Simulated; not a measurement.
# GaRb2Cl6, PBE: a self-consistent calculation at fixed positions

Program: an electronic-structure code (development build), plane waves with its own PAW datasets. The cell is a known structure type with other elements put in, then strained and with its atoms displaced. It was generated, and needn't be a real material.

## Input

Lengths are in Å, energies in eV and positions fractional. Keys for the starting density, mixing and convergence are left out.

```yaml
crystal:
  lattice:
    - [0.038049, 5.026935, 5.121415]
    - [5.144049, -0.022841, 5.182304]
    - [5.131942, 5.075718, -0.010734]
  atoms:
    - { symbol: Ga, position: [0.04723, 0.011086, 0.961143] }
    - { symbol: Rb, position: [0.262101, 0.249053, 0.252105] }
    - { symbol: Rb, position: [0.763497, 0.757198, 0.748499] }
    - { symbol: Cl, position: [0.748719, 0.241275, 0.225764] }
    - { symbol: Cl, position: [0.238154, 0.772959, 0.211342] }
    - { symbol: Cl, position: [0.227122, 0.78492, 0.810479] }
    - { symbol: Cl, position: [0.767754, 0.206364, 0.803616] }
    - { symbol: Cl, position: [0.222254, 0.262204, 0.769904] }
    - { symbol: Cl, position: [0.752209, 0.763091, 0.22732] }
kpoints:
  mp_grid: { grid: [3, 3, 3], shift: [0.0, 0.0, 0.5] }
magnetization:
  spin_polarized: false
scf:
  occupations: { method: fermi_dirac }
  lower_state_search: "off"
hamiltonian:
  pseudopotentials: { kind: paw }
  xc: pbe
basis:
  ecutwfc: 420
```

## Result

- Free energy: -16805.4378 eV per cell, -1867.2709 eV per atom (its zero depends on the PAW datasets)
- Energy extrapolated to zero smearing: -16805.3081 eV per cell
- Valence electrons: 73
- k-points at the start of the run: 14
- Spin: not polarised

Electrons near each atom are the smooth valence density's integral over a sphere (radii in Å: Ga 1.40, Rb 1.40, Cl 1.28). The spheres may overlap, only waves up to 11 Å⁻¹ are summed, and the values aren't ionic charges.

| Atom | Electrons |
|---|---|
| Ga 1 | 12.78 |
| Rb 2 | 7.43 |
| Rb 3 | 7.43 |
| Cl 4 | 6.12 |
| Cl 5 | 6.22 |
| Cl 6 | 6.45 |
| Cl 7 | 6.20 |
| Cl 8 | 6.25 |
| Cl 9 | 6.09 |

Long-wave Fourier components of the smooth valence density, as its integral over the cell times exp(-iG·r), in electrons:

| h k l | d, Å | Re | Im |
|---|---|---|---|
| 0 1 0 | 5.940 | 15.8 | -0.79 |
| 0 0 1 | 5.922 | 19.0 | 2.18 |
| 1 1 1 | 5.905 | 16.5 | -1.89 |
| 1 0 0 | 5.847 | 13.9 | -3.15 |
| 1 1 0 | 5.157 | 8.33 | -2.24 |
| 0 1 1 | 5.119 | 9.93 | 3.63 |
| 1 0 1 | 5.062 | 9.73 | 1.75 |
| 1 2 1 | 3.651 | 12.1 | -0.35 |
| 0 1 -1 | 3.638 | 11.9 | -3.06 |
| 1 0 -1 | 3.615 | 10.5 | -7.86 |
| 1 1 2 | 3.609 | 13.6 | 2.35 |
| 1 -1 0 | 3.590 | 11.5 | -2.14 |
| 2 1 1 | 3.587 | 10.2 | -6.85 |
| 1 2 0 | 3.121 | 11.0 | -3.55 |

This state isn't known to be the ground state.
